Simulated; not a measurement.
# Bi8Mo4, PBEsol: a self-consistent calculation at fixed positions

Program: an electronic-structure code (development build), plane waves with its own PAW datasets. The cell is a known structure type with other elements put in, at an estimated volume. It was generated, and needn't be a real material.

## Input

Lengths are in Å, energies in eV and positions fractional. Keys for the starting density, mixing and convergence are left out.

```yaml
crystal:
  lattice:
    - [-5.738835, 0.0, 0.0]
    - [2.869417, 0.0, 9.699053]
    - [2.869417, 5.133985, 0.0]
  atoms:
    - { symbol: Bi, position: [0.04615, 0.0923, 0.25] }
    - { symbol: Bi, position: [0.20385, 0.4077, 0.25] }
    - { symbol: Bi, position: [0.95385, 0.9077, 0.75] }
    - { symbol: Bi, position: [0.79615, 0.5923, 0.75] }
    - { symbol: Bi, position: [0.4571, 0.25, 0.9142] }
    - { symbol: Bi, position: [0.7929, 0.25, 0.5858] }
    - { symbol: Bi, position: [0.5429, 0.75, 0.0858] }
    - { symbol: Bi, position: [0.2071, 0.75, 0.4142] }
    - { symbol: Mo, position: [0.49898, 0.99796, 0.25] }
    - { symbol: Mo, position: [0.75102, 0.50204, 0.25] }
    - { symbol: Mo, position: [0.50102, 0.00204, 0.75] }
    - { symbol: Mo, position: [0.24898, 0.49796, 0.75] }
kpoints:
  mp_grid: { grid: [4, 2, 4], shift: [0.0, 0.5, 0.0] }
magnetization:
  spin_polarized: false
scf:
  occupations: { method: fermi_dirac }
  lower_state_search: "off"
hamiltonian:
  pseudopotentials: { kind: paw }
  xc: pbesol
basis:
  ecutwfc: 420
```

## Result

- Free energy: -117521.3211 eV per cell, -9793.4434 eV per atom (its zero depends on the PAW datasets)
- Energy extrapolated to zero smearing: -117521.1089 eV per cell
- Valence electrons: 176
- k-points at the start of the run: 10
- Spin: not polarised

Electrons near each atom are the smooth valence density's integral over a sphere (radii in Å: Bi 1.40, Mo 1.40). The spheres may overlap, only waves up to 11 Å⁻¹ are summed, and the values aren't ionic charges.

| Atom | Electrons |
|---|---|
| Bi 1 | 12.89 |
| Bi 2 | 12.89 |
| Bi 3 | 12.89 |
| Bi 4 | 12.89 |
| Bi 5 | 12.91 |
| Bi 6 | 12.91 |
| Bi 7 | 12.91 |
| Bi 8 | 12.91 |
| Mo 9 | 12.55 |
| Mo 10 | 12.55 |
| Mo 11 | 12.55 |
| Mo 12 | 12.55 |

Long-wave Fourier components of the smooth valence density, as its integral over the cell times exp(-iG·r), in electrons:

| h k l | d, Å | Re | Im |
|---|---|---|---|
| 1 -1 -1 | 4.850 | 9.30 | 0.00 |
| 1 0 0 | 4.850 | -9.30 | 0.00 |
| 1 0 -1 | 4.850 | -9.30 | 0.00 |
| 1 -1 0 | 4.850 | -9.30 | 0.00 |
| 0 2 0 | 4.849 | 16.4 | 0.00 |
| 0 1 1 | 4.537 | -1.03 | 0.00 |
| 0 1 -1 | 4.537 | 1.03 | 0.00 |
| 1 1 0 | 3.960 | -8.25 | 0.00 |
| 1 1 -1 | 3.960 | 8.25 | 0.00 |
| 1 -2 0 | 3.960 | -8.25 | 0.00 |
| 1 -2 -1 | 3.960 | -8.25 | 0.00 |
| 1 2 0 | 3.067 | 14.0 | 0.00 |
| 1 2 -1 | 3.067 | 14.0 | 0.00 |
| 1 -3 0 | 3.067 | 14.0 | 0.00 |

This state isn't known to be the ground state.
